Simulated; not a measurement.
# In2Ce4Ge4, PBE: a self-consistent calculation at fixed positions

Program: an electronic-structure code (development build), plane waves with its own PAW datasets. The cell is strained, with displaced atoms. It was generated, and needn't be a real material.

## Input

Lengths are in Å, energies in eV and positions fractional. Keys for the starting density, mixing and convergence are left out.

```yaml
crystal:
  lattice:
    - [7.825276, 0.028377, 0.019519]
    - [0.028377, 7.792542, -0.016694]
    - [0.011307, -0.00967, 4.484635]
  atoms:
    - { symbol: In, position: [0.009178, 0.998421, 0.992077], spin: 0.0 }
    - { symbol: In, position: [0.508533, 0.506184, 0.003048], spin: 0.0 }
    - { symbol: Ce, position: [0.171973, 0.672323, 0.516333], spin: 1.0 }
    - { symbol: Ce, position: [0.304734, 0.192406, 0.513768], spin: 1.0 }
    - { symbol: Ce, position: [0.812283, 0.32942, 0.509262], spin: 1.0 }
    - { symbol: Ce, position: [0.708014, 0.804402, 0.492782], spin: 1.0 }
    - { symbol: Ge, position: [0.366269, 0.868076, 0.951809], spin: 0.0 }
    - { symbol: Ge, position: [0.117214, 0.397033, 0.011401], spin: 0.0 }
    - { symbol: Ge, position: [0.611944, 0.113997, 0.003346], spin: 0.0 }
    - { symbol: Ge, position: [0.904546, 0.628792, 0.974213], spin: 0.0 }
kpoints:
  mp_grid: { grid: [3, 3, 4], shift: [0.0, 0.0, 0.5] }
magnetization:
  spin_polarized: true
scf:
  occupations: { method: fermi_dirac }
hamiltonian:
  pseudopotentials: { kind: paw }
  xc: pbe
basis:
  ecutwfc: 420
```

## Result

- Free energy: -54683.8976 eV per cell, -5468.3898 eV per atom (its zero depends on the PAW datasets)
- Energy extrapolated to zero smearing: -54683.4622 eV per cell
- Valence electrons: 130
- k-points at the start of the run: 18
- Spin: collinear
- Total spin moment of the cell: about 3.9 μB

Electrons near each atom are the smooth valence density's integral over a sphere (radii in Å: In 1.40, Ce 1.40, Ge 1.40). The spheres may overlap, only waves up to 11 Å⁻¹ are summed, and the values aren't ionic charges. The spin moments are the program's own, from other spheres that don't overlap.

| Atom | Electrons | Spin moment, μB |
|---|---|---|
| In 1 | 11.42 | 0.00 |
| In 2 | 11.42 | 0.00 |
| Ce 3 | 9.33 | 0.71 |
| Ce 4 | 9.27 | 0.89 |
| Ce 5 | 9.28 | 0.92 |
| Ce 6 | 9.27 | 0.89 |
| Ge 7 | 12.85 | -0.01 |
| Ge 8 | 12.99 | -0.01 |
| Ge 9 | 12.80 | -0.01 |
| Ge 10 | 13.06 | -0.01 |

Long-wave Fourier components of the smooth valence density, as its integral over the cell times exp(-iG·r), in electrons:

| h k l | d, Å | Re | Im |
|---|---|---|---|
| 1 0 0 | 7.825 | 4.41 | -2.08 |
| 0 1 0 | 7.792 | -3.41 | 3.37 |
| 1 1 0 | 5.542 | -10.6 | 3.10 |
| 1 -1 0 | 5.502 | -11.0 | -2.91 |
| 0 0 1 | 4.485 | 35.7 | 6.13 |
| 2 0 0 | 3.913 | 4.97 | -2.67 |
| 1 0 1 | 3.899 | 2.22 | -2.60 |
| 0 2 0 | 3.896 | 4.27 | -1.05 |
| 0 1 -1 | 3.894 | 4.62 | 0.43 |
| 1 0 -1 | 3.882 | -2.14 | -2.30 |
| 0 1 1 | 3.880 | -2.99 | 3.79 |
| 2 1 0 | 3.507 | -16.9 | 2.19 |
| 1 2 0 | 3.498 | 12.9 | -0.37 |
| 1 -1 1 | 3.487 | -1.75 | -3.35 |

This state isn't known to be the ground state. An open f shell has many self-consistent states, and a run often ends in a higher one.
